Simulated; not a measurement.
# OsO2K2Br4, HSE06: a self-consistent calculation at fixed positions

Program: an electronic-structure code (development build), plane waves with its own PAW datasets. The cell is a known structure type with other elements put in, at an estimated volume. It was generated, and needn't be a real material.

## Input

Lengths are in Å, energies in eV and positions fractional. Keys for the starting density, mixing and convergence are left out.

```yaml
crystal:
  lattice:
    - [-3.612201, 3.612201, 4.521711]
    - [3.612201, -3.612201, 4.521711]
    - [3.612201, 3.612201, -4.521711]
  atoms:
    - { symbol: Os, position: [0.0, 0.0, 0.0] }
    - { symbol: O, position: [0.212, 0.212, 0.0] }
    - { symbol: O, position: [0.788, 0.788, 0.0] }
    - { symbol: K, position: [0.75, 0.25, 0.5] }
    - { symbol: K, position: [0.25, 0.75, 0.5] }
    - { symbol: Br, position: [0.23, 0.23, 0.46] }
    - { symbol: Br, position: [0.23, 0.77, 0.0] }
    - { symbol: Br, position: [0.77, 0.77, 0.54] }
    - { symbol: Br, position: [0.77, 0.23, 0.0] }
kpoints:
  mp_grid: { grid: [2, 2, 2], shift: [0, 0, 0] }
magnetization:
  spin_polarized: false
scf:
  occupations: { method: methfessel_paxton, width: 0.062 }
hamiltonian:
  pseudopotentials: { kind: paw }
  xc: hse06
basis:
  ecutwfc: 420
```

## Result

The hybrid ran on the mesh above. Its free energy and density were then corrected to a 3×3×4 mesh, by adding the change that a PBE run showed between the two meshes.

- Free energy: -26740.2468 eV per cell, -2971.1385 eV per atom (its zero depends on the PAW datasets)
- Valence electrons: 74
- k-points at the start of the run: 4
- Spin: not polarised

Electrons near each atom are the smooth valence density's integral over a sphere (radii in Å: Os 1.40, O 0.95, K 1.40, Br 1.40). The spheres may overlap, only waves up to 11 Å⁻¹ are summed, and the values aren't ionic charges.

| Atom | Electrons |
|---|---|
| Os 1 | 15.37 |
| O 2 | 5.51 |
| O 3 | 5.51 |
| K 4 | 7.80 |
| K 5 | 7.80 |
| Br 6 | 6.28 |
| Br 7 | 6.28 |
| Br 8 | 6.28 |
| Br 9 | 6.28 |

Long-wave Fourier components of the smooth valence density, as the integral over the cell of the density times exp(-iG·r), in electrons:

| h k l | d, Å | Re | Im |
|---|---|---|---|
| 0 1 -1 | 5.644 | 18.5 | 0.00 |
| 1 0 0 | 5.644 | 18.5 | 0.00 |
| 1 0 -1 | 5.644 | 18.5 | 0.00 |
| 0 1 0 | 5.644 | 18.5 | 0.00 |
| 0 0 1 | 5.108 | 9.92 | 0.00 |
| 1 -1 0 | 5.108 | 9.92 | 0.00 |
| 1 1 -1 | 4.522 | 8.39 | 0.00 |
| 1 -1 1 | 3.612 | 17.0 | 0.00 |
| 1 -1 -1 | 3.612 | 17.0 | 0.00 |
| 0 2 -1 | 3.386 | 12.7 | 0.00 |
| 1 1 0 | 3.386 | 12.7 | 0.00 |
| 1 1 -2 | 3.386 | 12.7 | 0.00 |
| 2 0 -1 | 3.386 | 12.7 | 0.00 |
| 0 1 1 | 3.042 | 9.55 | 0.00 |

This state isn't known to be the ground state.
